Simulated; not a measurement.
# PbPCa3, r2SCAN: a self-consistent calculation at fixed positions

Program: an electronic-structure code (development build), plane waves with its own PAW datasets. The cell is a known structure type with other elements put in, at an estimated volume. It was generated, and needn't be a real material.

## Input

Lengths are in Å, energies in eV and positions fractional. Keys for the starting density, mixing and convergence are left out.

```yaml
crystal:
  lattice:
    - [5.208816, 0.0, 0.0]
    - [0.0, 5.208816, 0.0]
    - [0.0, 0.0, 5.208816]
  atoms:
    - { symbol: Pb, position: [0.0, 0.0, 0.0] }
    - { symbol: P, position: [0.5, 0.5, 0.5] }
    - { symbol: Ca, position: [0.0, 0.5, 0.5] }
    - { symbol: Ca, position: [0.5, 0.0, 0.5] }
    - { symbol: Ca, position: [0.5, 0.5, 0.0] }
kpoints:
  mp_grid: { grid: [4, 4, 4], shift: [0.5, 0.5, 0.5] }
magnetization:
  spin_polarized: false
scf:
  occupations: { method: fermi_dirac }
  lower_state_search: "off"
hamiltonian:
  pseudopotentials: { kind: paw }
  xc: r2scan
basis:
  ecutwfc: 500
```

## Result

- Free energy: -18149.1740 eV per cell, -3629.8348 eV per atom (its zero depends on the PAW datasets)
- Energy extrapolated to zero smearing: -18149.1118 eV per cell
- Valence electrons: 49
- k-points at the start of the run: 4
- Spin: not polarised

Electrons near each atom are the smooth valence density's integral over a sphere (radii in Å: Pb 1.40, P 1.39, Ca 1.40). The spheres may overlap, only waves up to 11 Å⁻¹ are summed, and the values aren't ionic charges.

| Atom | Electrons |
|---|---|
| Pb 1 | 12.05 |
| P 2 | 4.90 |
| Ca 3 | 8.53 |
| Ca 4 | 8.53 |
| Ca 5 | 8.53 |

Long-wave Fourier components of the smooth valence density, as its integral over the cell times exp(-iG·r), in electrons:

| h k l | d, Å | Re | Im |
|---|---|---|---|
| 0 0 1 | 5.209 | -0.45 | 0.00 |
| 0 1 0 | 5.209 | -0.45 | 0.00 |
| 1 0 0 | 5.209 | -0.45 | 0.00 |
| 0 1 1 | 3.683 | 5.39 | 0.00 |
| 0 1 -1 | 3.683 | 5.39 | 0.00 |
| 1 0 1 | 3.683 | 5.39 | 0.00 |
| 1 0 -1 | 3.683 | 5.39 | 0.00 |
| 1 1 0 | 3.683 | 5.39 | 0.00 |
| 1 -1 0 | 3.683 | 5.39 | 0.00 |
| 1 1 1 | 3.007 | 22.4 | 0.00 |
| 1 1 -1 | 3.007 | 22.4 | 0.00 |
| 1 -1 1 | 3.007 | 22.4 | 0.00 |
| 1 -1 -1 | 3.007 | 22.4 | 0.00 |
| 0 0 2 | 2.604 | 22.4 | 0.00 |

This state isn't known to be the ground state.
